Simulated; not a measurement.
# Cu2Lu2Se6, r2SCAN: a self-consistent calculation at fixed positions

Program: an electronic-structure code (development build), plane waves with its own PAW datasets. The cell is a known structure type with other elements put in, then strained and with its atoms displaced. It was generated, and needn't be a real material.

## Input

Lengths are in Å, energies in eV and positions fractional. Keys for the starting density, mixing and convergence are left out.

```yaml
crystal:
  lattice:
    - [3.814487, 0.034437, 0.022999]
    - [1.851201, -6.148031, 0.076465]
    - [-0.056759, 0.09852, -9.733668]
  atoms:
    - { symbol: Cu, position: [0.736288, 0.501492, 0.751744] }
    - { symbol: Cu, position: [0.257633, 0.508579, 0.249984] }
    - { symbol: Lu, position: [0.96938, 0.006323, 0.994911] }
    - { symbol: Lu, position: [0.00332, 0.992661, 0.499991] }
    - { symbol: Se, position: [0.359753, 0.29631, 0.938848] }
    - { symbol: Se, position: [0.659215, 0.709652, 0.434702] }
    - { symbol: Se, position: [0.643401, 0.724544, 0.064268] }
    - { symbol: Se, position: [0.3519, 0.291684, 0.563617] }
    - { symbol: Se, position: [0.091364, 0.828709, 0.74134] }
    - { symbol: Se, position: [0.925902, 0.163265, 0.259239] }
kpoints:
  mp_grid: { grid: [5, 3, 2], shift: [0.0, 0.0, 0.5] }
magnetization:
  spin_polarized: false
scf:
  occupations: { method: fermi_dirac }
  lower_state_search: "off"
hamiltonian:
  pseudopotentials: { kind: paw }
  xc: r2scan
basis:
  ecutwfc: 500
```

## Result

- Free energy: -75624.2403 eV per cell, -7562.4240 eV per atom (its zero depends on the PAW datasets)
- Energy extrapolated to zero smearing: -75624.0515 eV per cell
- Valence electrons: 184
- k-points at the start of the run: 15
- Spin: not polarised

Electrons near each atom are the smooth valence density's integral over a sphere (radii in Å: Cu 1.40, Lu 1.40, Se 1.40). The spheres may overlap, only waves up to 11 Å⁻¹ are summed, and the values aren't ionic charges.

| Atom | Electrons |
|---|---|
| Cu 1 | 17.92 |
| Cu 2 | 17.89 |
| Lu 3 | 23.05 |
| Lu 4 | 23.12 |
| Se 5 | 15.03 |
| Se 6 | 15.04 |
| Se 7 | 15.02 |
| Se 8 | 14.98 |
| Se 9 | 15.08 |
| Se 10 | 15.02 |

Long-wave Fourier components of the smooth valence density, as its integral over the cell times exp(-iG·r), in electrons:

| h k l | d, Å | Re | Im |
|---|---|---|---|
| 0 0 1 | 9.732 | -1.40 | 0.34 |
| 0 1 0 | 6.163 | 10.0 | 2.08 |
| 0 1 -1 | 5.257 | 2.13 | -0.94 |
| 0 1 1 | 5.159 | -2.53 | -2.09 |
| 0 0 2 | 4.866 | 19.3 | 1.64 |
| 0 1 -2 | 3.858 | 47.7 | -1.42 |
| 0 1 2 | 3.781 | 51.8 | -1.47 |
| 1 0 0 | 3.662 | 27.4 | 2.71 |
| 1 1 0 | 3.625 | 30.6 | 4.49 |
| 1 0 -1 | 3.434 | 1.35 | 4.58 |
| 1 0 1 | 3.421 | -7.17 | 3.01 |
| 1 1 -1 | 3.417 | -5.04 | 1.17 |
| 1 1 1 | 3.377 | 3.68 | 4.29 |
| 0 0 3 | 3.244 | 3.98 | 1.30 |

This state isn't known to be the ground state.
